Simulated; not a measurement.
# PCuLu, HSE06 with spin-orbit coupling: a self-consistent calculation at fixed positions

Program: an electronic-structure code (development build), plane waves with its own PAW datasets. The cell is a known structure type with other elements put in, at an estimated volume. It was generated, and needn't be a real material.

## Input

Lengths are in Å, energies in eV and positions fractional. Keys for the starting density, mixing and convergence are left out.

```yaml
crystal:
  lattice:
    - [1.933917, 3.349643, 0.0]
    - [-1.933917, 3.349643, 0.0]
    - [0.0, 0.0, 6.271614]
  atoms:
    - { symbol: P, position: [0.3333, 0.3334, 0.226] }
    - { symbol: Cu, position: [0.3333, 0.3334, 0.631], spin: 1, spin_axis: [0.0, 0.0, 1.0] }
    - { symbol: Lu, position: [0.0, 0.0, 0.0] }
kpoints:
  mp_grid: { grid: [3, 3, 2], shift: [0, 0, 0] }
magnetization:
  noncollinear: true
  spin_orbit: true
scf:
  occupations: { method: cold, width: 0.0608 }
hamiltonian:
  pseudopotentials: { kind: paw_fr }
  xc: hse06
basis:
  ecutwfc: 420
```

## Result

The hybrid ran on the mesh above. Its free energy and density were then corrected to a 5×5×3 mesh, by adding the change that a PBE run showed between the two meshes.

- Free energy: -22113.5772 eV per cell, -7371.1924 eV per atom (its zero depends on the PAW datasets)
- Valence electrons: 49
- k-points at the start of the run: 12
- Spin: spinor wavefunctions, with every site's spin moment under 0.01 μB

Electrons near each atom are the smooth valence density's integral over a sphere (radii in Å: P 1.39, Cu 1.40, Lu 1.40). The spheres may overlap, only waves up to 11 Å⁻¹ are summed, and the values aren't ionic charges.

| Atom | Electrons |
|---|---|
| P 1 | 4.56 |
| Cu 2 | 18.13 |
| Lu 3 | 22.87 |

Long-wave Fourier components of the smooth valence density, as its integral over the cell times exp(-iG·r), in electrons:

| h k l | d, Å | Re | Im |
|---|---|---|---|
| 0 0 1 | 6.272 | 11.0 | 8.85 |
| 1 0 0 | 3.350 | 9.40 | -15.2 |
| 1 1 0 | 3.350 | 9.40 | 15.2 |
| 0 1 0 | 3.350 | 9.39 | -15.2 |
| 0 0 2 | 3.136 | 14.5 | -15.6 |
| 1 0 1 | 2.955 | 29.6 | 3.69 |
| 1 0 -1 | 2.955 | 14.0 | 12.7 |
| 1 1 1 | 2.955 | 14.0 | -12.7 |
| 1 1 -1 | 2.955 | 29.6 | -3.69 |
| 0 1 1 | 2.955 | 29.6 | 3.69 |
| 0 1 -1 | 2.955 | 14.0 | 12.7 |
| 1 0 2 | 2.289 | 3.98 | 7.87 |
| 1 0 -2 | 2.289 | 26.3 | -5.12 |
| 1 1 2 | 2.289 | 26.3 | 5.12 |

This state isn't known to be the ground state.
